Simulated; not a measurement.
# Ru4Ga4, PBEsol with spin-orbit coupling: a self-consistent calculation at fixed positions

Program: an electronic-structure code (development build), plane waves with its own PAW datasets. The cell is a known structure type with other elements put in, at an estimated volume. It was generated, and needn't be a real material.

## Input

Lengths are in Å, energies in eV and positions fractional. Keys for the starting density, mixing and convergence are left out.

```yaml
crystal:
  lattice:
    - [4.68934797, 0.0, 0.0]
    - [0.0, 4.66890617, 0.0]
    - [2.2164632, 0.0, 5.08817769]
  atoms:
    - { symbol: Ru, position: [0.2, 0.8501, 0.1006], spin: 2, spin_axis: [0.39936, 0.0, 0.91679] }
    - { symbol: Ru, position: [0.3, 0.3501, 0.3994], spin: 2, spin_axis: [0.39936, 0.0, 0.91679] }
    - { symbol: Ru, position: [0.8, 0.1499, 0.8994], spin: 2, spin_axis: [0.39936, 0.0, 0.91679] }
    - { symbol: Ru, position: [0.7, 0.6499, 0.6006], spin: 2, spin_axis: [0.39936, 0.0, 0.91679] }
    - { symbol: Ga, position: [0.197, 0.862, 0.606] }
    - { symbol: Ga, position: [0.303, 0.362, 0.894] }
    - { symbol: Ga, position: [0.803, 0.138, 0.394] }
    - { symbol: Ga, position: [0.697, 0.638, 0.106] }
kpoints:
  mp_grid: { grid: [4, 4, 4], shift: [0.5, 0.0, 0.0] }
magnetization:
  noncollinear: true
  spin_orbit: true
scf:
  occupations: { method: methfessel_paxton, width: 0.0281 }
hamiltonian:
  pseudopotentials: { kind: paw_fr }
  xc: pbesol
basis:
  ecutwfc: 420
```

## Result

- Free energy: -38245.9091 eV per cell, -4780.7386 eV per atom (its zero depends on the PAW datasets)
- Energy extrapolated to zero smearing: -38245.9091 eV per cell
- Valence electrons: 116
- k-points at the start of the run: 24
- Spin: spinor wavefunctions
- Total spin moment of the cell: about (0.1, 0.0, 0.3) μB

Electrons near each atom are the smooth valence density's integral over a sphere (radii in Å: Ru 1.40, Ga 1.40). The spheres may overlap, only waves up to 11 Å⁻¹ are summed, and the values aren't ionic charges. The spin moments are the program's own, under a smooth weight round each atom that overlaps its neighbours', so an atom can show some of a neighbour's spin and they needn't add up to the total.

| Atom | Electrons | Spin moment (x, y, z), μB |
|---|---|---|
| Ru 1 | 15.32 | 0.03, 0.00, 0.05 |
| Ru 2 | 15.32 | 0.03, 0.00, 0.05 |
| Ru 3 | 15.32 | 0.03, 0.00, 0.05 |
| Ru 4 | 15.32 | 0.03, 0.00, 0.05 |
| Ga 5 | 12.58 | 0.00, 0.00, 0.00 |
| Ga 6 | 12.58 | 0.00, 0.00, 0.00 |
| Ga 7 | 12.58 | 0.00, 0.00, 0.00 |
| Ga 8 | 12.58 | 0.00, 0.00, 0.00 |

Long-wave Fourier components of the smooth valence density, as the integral over the cell of the density times exp(-iG·r), in electrons:

| h k l | d, Å | Re | Im |
|---|---|---|---|
| 1 0 1 | 4.218 | -1.45 | 0.00 |
| 0 1 1 | 3.440 | 0.73 | 0.00 |
| 0 1 -1 | 3.440 | 0.73 | 0.00 |
| 1 1 0 | 3.163 | 15.3 | 0.00 |
| 1 -1 0 | 3.163 | 15.3 | 0.00 |
| 1 1 1 | 3.130 | 4.05 | 0.00 |
| 1 -1 1 | 3.130 | -4.05 | 0.00 |
| 1 0 -1 | 2.782 | -0.11 | 0.00 |
| 0 0 2 | 2.544 | 17.5 | 0.00 |
| 1 1 -1 | 2.390 | 1.13 | 0.00 |
| 1 -1 -1 | 2.390 | -1.13 | 0.00 |
| 1 1 2 | 2.348 | -31.0 | 0.00 |
| 1 -1 2 | 2.348 | -31.0 | 0.00 |
| 0 2 0 | 2.334 | -13.9 | 0.00 |

This state isn't known to be the ground state.
